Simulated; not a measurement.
# Nd3Ga, PBE: a self-consistent calculation at fixed positions

Program: an electronic-structure code (development build), plane waves with its own PAW datasets. The cell matches entry 1523112 of the Crystallography Open Database, at 0.968 times its volume per atom.

## Input

Lengths are in Å, energies in eV and positions fractional. Keys for the starting density, mixing and convergence are left out.

```yaml
crystal:
  lattice:
    - [5.37172167, 0.0, 0.0]
    - [0.0, 5.37172167, 0.0]
    - [0.0, 0.0, 5.37172167]
  atoms:
    - { symbol: Nd, position: [0.0, 0.5, 0.5] }
    - { symbol: Nd, position: [0.5, 0.0, 0.5] }
    - { symbol: Nd, position: [0.5, 0.5, 0.0] }
    - { symbol: Ga, position: [0.0, 0.0, 0.0] }
kpoints:
  mp_grid: { grid: [4, 4, 4], shift: [0.5, 0.5, 0.5] }
magnetization:
  spin_polarized: true
scf:
  occupations: { method: fermi_dirac }
hamiltonian:
  pseudopotentials: { kind: paw }
  xc: pbe
basis:
  ecutwfc: 420
```

## Result

- Free energy: -25776.1107 eV per cell, -6444.0277 eV per atom (its zero depends on the PAW datasets)
- Energy extrapolated to zero smearing: -25775.9073 eV per cell
- Valence electrons: 55
- k-points at the start of the run: 32 (the crystal's symmetry wasn't imposed)
- Spin: collinear
- Total spin moment of the cell: about 11.9 μB

Electrons near each atom are the smooth valence density's integral over a sphere (radii in Å: Nd 1.40, Ga 1.40). The spheres may overlap, only waves up to 11 Å⁻¹ are summed, and the values aren't ionic charges. The spin moments are the program's own, from other spheres that don't overlap.

| Atom | Electrons | Spin moment, μB |
|---|---|---|
| Nd 1 | 11.53 | 3.77 |
| Nd 2 | 11.53 | 3.77 |
| Nd 3 | 11.53 | 3.77 |
| Ga 4 | 11.62 | -0.09 |

Long-wave Fourier components of the smooth valence density, as its integral over the cell times exp(-iG·r), in electrons:

| h k l | d, Å | Re | Im |
|---|---|---|---|
| 0 0 1 | 5.372 | 0.82 | 0.00 |
| 0 1 0 | 5.372 | 0.82 | 0.00 |
| 1 0 0 | 5.372 | 0.82 | 0.00 |
| 0 1 1 | 3.798 | 1.88 | 0.00 |
| 0 1 -1 | 3.798 | 1.88 | 0.00 |
| 1 0 1 | 3.798 | 1.88 | 0.00 |
| 1 0 -1 | 3.798 | 1.88 | 0.00 |
| 1 1 0 | 3.798 | 1.88 | 0.00 |
| 1 -1 0 | 3.798 | 1.88 | 0.00 |
| 1 1 1 | 3.101 | 29.7 | 0.00 |
| 1 1 -1 | 3.101 | 29.7 | 0.00 |
| 1 -1 1 | 3.101 | 29.7 | 0.00 |
| 1 -1 -1 | 3.101 | 29.7 | 0.00 |
| 0 0 2 | 2.686 | 25.6 | 0.00 |

A later search on this cell and these settings reached a state 4.4 meV per atom lower, so the state above isn't the ground state. An open f shell has many self-consistent states, and a run often ends in a higher one.
